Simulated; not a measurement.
# Zn2CaSb2, PBE +U: a self-consistent calculation at fixed positions

Program: an electronic-structure code (development build), plane waves with its own PAW datasets. The cell is strained, with displaced atoms. It was generated, and needn't be a real material.

## Input

Lengths are in Å, energies in eV and positions fractional. Keys for the starting density, mixing and convergence are left out.

```yaml
crystal:
  lattice:
    - [4.557175, 0.11601, -0.123546]
    - [-2.17812, 3.801739, -0.001431]
    - [-0.207644, -0.122661, 7.416495]
  atoms:
    - { symbol: Zn, position: [0.346007, 0.666909, 0.629125] }
    - { symbol: Zn, position: [0.667192, 0.338859, 0.367028] }
    - { symbol: Ca, position: [0.008291, 0.013211, 0.997122] }
    - { symbol: Sb, position: [0.339973, 0.660196, 0.25121] }
    - { symbol: Sb, position: [0.670732, 0.337322, 0.743883] }
kpoints:
  mp_grid: { grid: [5, 5, 3], shift: [0.0, 0.5, 0.0] }
magnetization:
  spin_polarized: false
scf:
  occupations: { method: fermi_dirac }
  lower_state_search: "off"
hamiltonian:
  pseudopotentials: { kind: paw }
  xc: pbe
  hubbard:
    projectors: all-electron-ortho-atomic
    sites: [{ species: Zn, l: d, u_eff: 6.63 }]
basis:
  ecutwfc: 420
```

## Result

- Free energy: -21425.9385 eV per cell, -4285.1877 eV per atom (its zero depends on the PAW datasets)
- Energy extrapolated to zero smearing: -21425.9349 eV per cell
- Valence electrons: 64
- k-points at the start of the run: 38
- Spin: not polarised

Electrons near each atom are the smooth valence density's integral over a sphere (radii in Å: Zn 1.40, Ca 1.40, Sb 1.40). The spheres may overlap, only waves up to 11 Å⁻¹ are summed, and the values aren't ionic charges.

| Atom | Electrons |
|---|---|
| Zn 1 | 11.16 |
| Zn 2 | 11.16 |
| Ca 3 | 8.42 |
| Sb 4 | 13.26 |
| Sb 5 | 13.26 |

Eigenvalues of the Hubbard occupation matrices (for one spin):

- Zn 1 3d: 1.00 1.00 1.00 1.00 1.00
- Zn 2 3d: 1.00 1.00 1.00 1.00 1.00

Long-wave Fourier components of the smooth valence density, as its integral over the cell times exp(-iG·r), in electrons:

| h k l | d, Å | Re | Im |
|---|---|---|---|
| 0 0 1 | 7.405 | -7.03 | -0.04 |
| 1 0 0 | 4.006 | -14.5 | 0.44 |
| 0 1 0 | 3.854 | -14.4 | -0.47 |
| 1 -1 0 | 3.834 | -11.8 | 0.82 |
| 0 0 2 | 3.703 | -15.7 | -0.44 |
| 1 0 -1 | 3.621 | 19.6 | -1.08 |
| 0 1 -1 | 3.463 | 7.18 | -1.04 |
| 1 -1 -1 | 3.447 | 6.16 | 0.46 |
| 1 0 1 | 3.433 | 7.03 | -0.42 |
| 0 1 1 | 3.377 | 17.8 | 0.02 |
| 1 -1 1 | 3.364 | 17.3 | -0.08 |
| 1 0 -2 | 2.809 | 27.5 | -1.92 |
| 0 1 -2 | 2.712 | 1.36 | -0.28 |
| 1 -1 -2 | 2.704 | -0.28 | 0.03 |

This state isn't known to be the ground state.
